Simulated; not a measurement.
# Gd4Br4Te4, r2SCAN: a self-consistent calculation at fixed positions

Program: an electronic-structure code (development build), plane waves with its own PAW datasets. The cell is a known structure type with other elements put in, then strained and with its atoms displaced. It was generated, and needn't be a real material.

## Input

Lengths are in Å, energies in eV and positions fractional. Keys for the starting density, mixing and convergence are left out.

```yaml
crystal:
  lattice:
    - [8.06789, -0.142379, 0.035765]
    - [-0.076282, 4.190499, -0.048797]
    - [0.046923, -0.119494, 9.991126]
  atoms:
    - { symbol: Gd, position: [0.29048, 0.277303, 0.333399] }
    - { symbol: Gd, position: [0.285825, 0.725441, 0.824664] }
    - { symbol: Gd, position: [0.749753, 0.264401, 0.164103] }
    - { symbol: Gd, position: [0.775178, 0.703809, 0.623542] }
    - { symbol: Br, position: [0.060086, 0.349128, 0.028973] }
    - { symbol: Br, position: [0.394732, 0.788016, 0.525915] }
    - { symbol: Br, position: [0.599758, 0.233657, 0.455682] }
    - { symbol: Br, position: [0.925706, 0.734376, 0.9745] }
    - { symbol: Te, position: [0.085429, 0.267258, 0.631712] }
    - { symbol: Te, position: [0.419983, 0.719756, 0.139647] }
    - { symbol: Te, position: [0.586075, 0.22602, 0.86358] }
    - { symbol: Te, position: [0.92134, 0.757191, 0.36928] }
kpoints:
  mp_grid: { grid: [3, 4, 2], shift: [0.0, 0.0, 0.0] }
magnetization:
  spin_polarized: false
scf:
  occupations: { method: fermi_dirac }
  lower_state_search: standard
hamiltonian:
  pseudopotentials: { kind: paw }
  xc: r2scan
basis:
  ecutwfc: 500
```

## Result

- Free energy: -76516.2189 eV per cell, -6376.3516 eV per atom (its zero depends on the PAW datasets)
- Energy extrapolated to zero smearing: -76515.9138 eV per cell
- Valence electrons: 164
- k-points at the start of the run: 14
- Spin: not polarised

Electrons near each atom are the smooth valence density's integral over a sphere (radii in Å: Gd 1.40, Br 1.40, Te 1.40). The spheres may overlap, only waves up to 11 Å⁻¹ are summed, and the values aren't ionic charges.

| Atom | Electrons |
|---|---|
| Gd 1 | 15.82 |
| Gd 2 | 15.75 |
| Gd 3 | 15.79 |
| Gd 4 | 15.80 |
| Br 5 | 6.52 |
| Br 6 | 6.29 |
| Br 7 | 6.32 |
| Br 8 | 6.48 |
| Te 9 | 14.20 |
| Te 10 | 14.27 |
| Te 11 | 14.17 |
| Te 12 | 14.25 |

Long-wave Fourier components of the smooth valence density, as its integral over the cell times exp(-iG·r), in electrons:

| h k l | d, Å | Re | Im |
|---|---|---|---|
| 0 0 1 | 9.989 | -5.19 | -3.22 |
| 1 0 0 | 8.064 | -3.90 | 1.02 |
| 1 0 1 | 6.301 | -11.4 | 1.82 |
| 1 0 -1 | 6.248 | -17.9 | -3.41 |
| 0 0 2 | 4.994 | -9.79 | -1.98 |
| 1 0 2 | 4.262 | 25.2 | 0.33 |
| 1 0 -2 | 4.230 | -12.7 | 16.2 |
| 0 1 0 | 4.188 | -11.9 | 0.23 |
| 2 0 0 | 4.032 | -16.1 | 15.6 |
| 0 1 -1 | 3.895 | 8.38 | -3.55 |
| 0 1 1 | 3.830 | -11.5 | -2.18 |
| 1 -1 0 | 3.772 | -5.93 | -0.65 |
| 2 0 1 | 3.750 | 28.9 | -2.92 |
| 2 0 -1 | 3.728 | -19.1 | -3.46 |

This state isn't known to be the ground state.
